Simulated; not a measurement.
# BiPr, PBE: a self-consistent calculation at fixed positions

Program: an electronic-structure code (development build), plane waves with its own PAW datasets. The cell is a known structure type with other elements put in, then strained and with its atoms displaced. It was generated, and needn't be a real material.

## Input

Lengths are in Å, energies in eV and positions fractional. Keys for the starting density, mixing and convergence are left out.

```yaml
crystal:
  lattice:
    - [4.04936, 5.4e-05, 0.004309]
    - [5.4e-05, 4.046326, 0.004011]
    - [0.004309, 0.004011, 4.034139]
  atoms:
    - { symbol: Bi, position: [0.383756, 0.459024, 0.50509] }
    - { symbol: Pr, position: [0.985352, 0.060472, 0.9673] }
kpoints:
  mp_grid: { grid: [5, 5, 5], shift: [0.5, 0.5, 0.0] }
magnetization:
  spin_polarized: false
scf:
  occupations: { method: fermi_dirac }
  lower_state_search: "off"
hamiltonian:
  pseudopotentials: { kind: paw }
  xc: pbe
basis:
  ecutwfc: 420
```

## Result

- Free energy: -19331.5904 eV per cell, -9665.7952 eV per atom (its zero depends on the PAW datasets)
- Energy extrapolated to zero smearing: -19331.3375 eV per cell
- Valence electrons: 28
- k-points at the start of the run: 63
- Spin: not polarised

Electrons near each atom are the smooth valence density's integral over a sphere (radii in Å: Bi 1.40, Pr 1.40). The spheres may overlap, only waves up to 11 Å⁻¹ are summed, and the values aren't ionic charges.

| Atom | Electrons |
|---|---|
| Bi 1 | 13.00 |
| Pr 2 | 10.44 |

Long-wave Fourier components of the smooth valence density, as its integral over the cell times exp(-iG·r), in electrons:

| h k l | d, Å | Re | Im |
|---|---|---|---|
| 1 0 0 | 4.049 | 0.10 | -6.26 |
| 0 1 0 | 4.046 | -2.76 | -5.61 |
| 0 0 1 | 4.034 | -2.70 | 1.95 |
| 1 1 0 | 2.862 | 9.12 | 4.72 |
| 1 -1 0 | 2.862 | 11.4 | 5.81 |
| 1 0 1 | 2.861 | 10.7 | 6.34 |
| 0 1 1 | 2.860 | 12.4 | 0.76 |
| 1 0 -1 | 2.855 | 10.5 | 4.53 |
| 0 1 -1 | 2.854 | 11.4 | -0.76 |
| 1 1 1 | 2.338 | 0.46 | -4.86 |
| 1 -1 1 | 2.334 | -2.20 | -0.09 |
| 1 -1 -1 | 2.334 | -1.36 | -1.74 |
| 1 1 -1 | 2.331 | 0.39 | -6.44 |
| 2 0 0 | 2.025 | 2.99 | 4.79 |

This state isn't known to be the ground state.
